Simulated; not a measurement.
# MnCo, PBE: a self-consistent calculation at fixed positions

Program: an electronic-structure code (development build), plane waves with its own PAW datasets. The cell is a known structure type with other elements put in, at an estimated volume. It was generated, and needn't be a real material.

## Input

Lengths are in Å, energies in eV and positions fractional. Keys for the starting density, mixing and convergence are left out.

```yaml
crystal:
  lattice:
    - [3.75953875, 1.87976937, 1.87976937]
    - [1.87976937, 3.75953875, 1.87976937]
    - [1.87976937, 1.87976937, 3.75953875]
  atoms:
    - { symbol: Mn, position: [0.0, 0.0, 0.0], spin: 3.64, spin_axis: [0.21387, -0.32658, 0.92065] }
    - { symbol: Co, position: [0.5, 0.5, 0.5], spin: 2.43, spin_axis: [-0.10488, 0.80973, -0.57736] }
kpoints:
  mp_grid: { grid: [8, 8, 8], shift: [0.0, 0.0, 0.0] }
magnetization:
  noncollinear: true
  spin_orbit: false
scf:
  occupations: { method: fermi_dirac }
hamiltonian:
  pseudopotentials: { kind: paw }
  xc: pbe
basis:
  ecutwfc: 420
```

## Result

The moments were held by a constraint that the input above leaves out: spin_locking {"lock_directions": true}.

- Free energy: -9024.2621 eV per cell, -4512.1310 eV per atom (its zero depends on the PAW datasets)
- Energy extrapolated to zero smearing: -9024.1902 eV per cell
- Valence electrons: 32
- k-points at the start of the run: 65
- Spin: spinor wavefunctions
- Total spin moment of the cell: about (0.4, 0.1, 1.8) μB

Electrons near each atom are the smooth valence density's integral over a sphere (radii in Å: Mn 1.40, Co 1.39). The spheres may overlap, only waves up to 11 Å⁻¹ are summed, and the values aren't ionic charges. The spin moments are the program's own, under a smooth weight round each atom that overlaps its neighbours', so an atom can show some of a neighbour's spin and they needn't add up to the total.

| Atom | Electrons | Spin moment (x, y, z), μB |
|---|---|---|
| Mn 1 | 14.51 | 0.52, -0.80, 2.24 |
| Co 2 | 16.61 | -0.11, 0.92, -0.63 |

Long-wave Fourier components of the smooth valence density, as its integral over the cell times exp(-iG·r), in electrons:

| h k l | d, Å | Re | Im |
|---|---|---|---|
| 1 1 1 | 4.341 | -2.16 | 0.00 |
| 0 0 1 | 2.267 | -2.15 | 0.00 |
| 1 0 0 | 2.267 | -2.15 | 0.00 |
| 0 1 0 | 2.267 | -2.15 | 0.00 |
| 0 1 1 | 2.171 | 18.2 | 0.00 |
| 1 0 1 | 2.171 | 18.2 | 0.00 |
| 1 1 0 | 2.171 | 18.2 | 0.00 |
| 2 2 2 | 2.171 | 18.3 | 0.00 |
| 1 1 2 | 1.880 | 16.0 | 0.00 |
| 2 1 1 | 1.880 | 16.0 | 0.00 |
| 1 2 1 | 1.880 | 16.0 | 0.00 |
| 2 1 2 | 1.725 | -1.94 | 0.00 |
| 1 2 2 | 1.725 | -1.94 | 0.00 |
| 2 2 1 | 1.725 | -1.94 | 0.00 |
